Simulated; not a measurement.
# Pb2Sb2O4Cl2, PBEsol: a self-consistent calculation at fixed positions

Program: an electronic-structure code (development build), plane waves with its own PAW datasets. The cell is strained, with displaced atoms. It was generated, and needn't be a real material.

## Input

Lengths are in Å, energies in eV and positions fractional. Keys for the starting density, mixing and convergence are left out.

```yaml
crystal:
  lattice:
    - [5.5365, 0.154426, 0.060728]
    - [2.599506, -6.051982, 0.137353]
    - [-0.059048, 0.095203, -5.26102]
  atoms:
    - { symbol: Pb, position: [0.352226, 0.225206, 0.743585] }
    - { symbol: Pb, position: [0.635073, 0.793889, 0.264785] }
    - { symbol: Sb, position: [0.049903, 0.864026, 0.7422] }
    - { symbol: Sb, position: [0.892956, 0.183938, 0.285147] }
    - { symbol: O, position: [0.192662, 0.003463, 0.037111] }
    - { symbol: O, position: [0.766398, 0.007168, 0.496504] }
    - { symbol: O, position: [0.770061, 0.987906, 0.986084] }
    - { symbol: O, position: [0.246479, 0.999754, 0.507466] }
    - { symbol: Cl, position: [0.712955, 0.537216, 0.721186] }
    - { symbol: Cl, position: [0.223088, 0.521198, 0.248314] }
kpoints:
  mp_grid: { grid: [4, 3, 4], shift: [0.5, 0.0, 0.0] }
magnetization:
  spin_polarized: false
scf:
  occupations: { method: fermi_dirac }
  lower_state_search: "off"
hamiltonian:
  pseudopotentials: { kind: paw }
  xc: pbesol
basis:
  ecutwfc: 420
```

## Result

- Free energy: -40691.8728 eV per cell, -4069.1873 eV per atom (its zero depends on the PAW datasets)
- Energy extrapolated to zero smearing: -40691.8728 eV per cell
- Valence electrons: 96
- k-points at the start of the run: 24
- Spin: not polarised

Electrons near each atom are the smooth valence density's integral over a sphere (radii in Å: Pb 1.40, Sb 1.40, O 0.95, Cl 1.28). The spheres may overlap, only waves up to 11 Å⁻¹ are summed, and the values aren't ionic charges.

| Atom | Electrons |
|---|---|
| Pb 1 | 11.94 |
| Pb 2 | 12.02 |
| Sb 3 | 13.58 |
| Sb 4 | 13.24 |
| O 5 | 5.68 |
| O 6 | 5.86 |
| O 7 | 5.74 |
| O 8 | 5.72 |
| Cl 9 | 6.18 |
| Cl 10 | 6.17 |

Long-wave Fourier components of the smooth valence density, as its integral over the cell times exp(-iG·r), in electrons:

| h k l | d, Å | Re | Im |
|---|---|---|---|
| 0 1 0 | 6.119 | 28.9 | 0.03 |
| 0 0 1 | 5.258 | -5.69 | -0.42 |
| 1 0 0 | 5.148 | 10.0 | 3.32 |
| 1 1 0 | 4.936 | 4.35 | 1.21 |
| 0 1 -1 | 4.062 | -1.16 | 0.30 |
| 0 1 1 | 3.918 | -0.57 | 2.75 |
| 1 0 -1 | 3.691 | -12.9 | -2.29 |
| 1 0 1 | 3.666 | 13.7 | -1.62 |
| 1 1 -1 | 3.665 | 9.97 | 2.39 |
| 1 1 1 | 3.536 | -10.5 | 2.07 |
| 1 -1 0 | 3.374 | 15.2 | 1.86 |
| 1 2 0 | 3.198 | 7.68 | -0.34 |
| 0 2 0 | 3.059 | 3.66 | 1.46 |
| 1 -1 1 | 2.860 | 33.5 | 7.75 |

This state isn't known to be the ground state.
